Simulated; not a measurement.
# Ge4Ca2Be4, PBE: a self-consistent calculation at fixed positions

Program: an electronic-structure code (development build), plane waves with its own PAW datasets. The cell matches entry 7222659 of the Crystallography Open Database, at 0.974 times its volume per atom.

## Input

Lengths are in Å, energies in eV and positions fractional. Keys for the starting density, mixing and convergence are left out.

```yaml
crystal:
  lattice:
    - [3.985216, 0.0, 0.0]
    - [0.0, 3.985216, 0.0]
    - [0.0, 0.0, 9.834165]
  atoms:
    - { symbol: Ge, position: [0.25, 0.25, 0.368] }
    - { symbol: Ge, position: [0.75, 0.75, 0.632] }
    - { symbol: Ca, position: [0.25, 0.25, 0.749] }
    - { symbol: Ca, position: [0.75, 0.75, 0.251] }
    - { symbol: Be, position: [0.25, 0.25, 0.108] }
    - { symbol: Be, position: [0.75, 0.75, 0.892] }
    - { symbol: Ge, position: [0.75, 0.25, 0.0] }
    - { symbol: Ge, position: [0.25, 0.75, 0.0] }
    - { symbol: Be, position: [0.75, 0.25, 0.5] }
    - { symbol: Be, position: [0.25, 0.75, 0.5] }
kpoints:
  mp_grid: { grid: [5, 5, 2], shift: [0.0, 0.0, 0.5] }
magnetization:
  spin_polarized: false
scf:
  occupations: { method: fermi_dirac }
  lower_state_search: "off"
hamiltonian:
  pseudopotentials: { kind: paw }
  xc: pbe
basis:
  ecutwfc: 420
```

## Result

- Free energy: -21186.6861 eV per cell, -2118.6686 eV per atom (its zero depends on the PAW datasets)
- Energy extrapolated to zero smearing: -21186.6460 eV per cell
- Valence electrons: 84
- k-points at the start of the run: 6
- Spin: not polarised

Electrons near each atom are the smooth valence density's integral over a sphere (radii in Å: Ge 1.40, Ca 1.40, Be 1.31). The spheres may overlap, only waves up to 11 Å⁻¹ are summed, and the values aren't ionic charges.

| Atom | Electrons |
|---|---|
| Ge 1 | 13.13 |
| Ge 2 | 13.13 |
| Ca 3 | 8.53 |
| Ca 4 | 8.53 |
| Be 5 | 2.20 |
| Be 6 | 2.20 |
| Ge 7 | 13.24 |
| Ge 8 | 13.24 |
| Be 9 | 1.88 |
| Be 10 | 1.88 |

Long-wave Fourier components of the smooth valence density, as its integral over the cell times exp(-iG·r), in electrons:

| h k l | d, Å | Re | Im |
|---|---|---|---|
| 0 0 1 | 9.834 | 7.78 | 0.00 |
| 0 0 2 | 4.917 | 9.43 | 0.00 |
| 0 1 1 | 3.693 | -4.05 | 0.00 |
| 0 1 -1 | 3.693 | 4.05 | 0.00 |
| 1 0 1 | 3.693 | -4.05 | 0.00 |
| 1 0 -1 | 3.693 | 4.05 | 0.00 |
| 0 0 3 | 3.278 | 34.7 | 0.00 |
| 0 1 2 | 3.096 | 18.3 | 0.00 |
| 0 1 -2 | 3.096 | -18.3 | 0.00 |
| 1 0 2 | 3.096 | 18.3 | 0.00 |
| 1 0 -2 | 3.096 | -18.3 | 0.00 |
| 1 1 0 | 2.818 | -10.5 | 0.00 |
| 1 -1 0 | 2.818 | 10.5 | 0.00 |
| 1 1 1 | 2.709 | 29.1 | 0.00 |

This state isn't known to be the ground state.
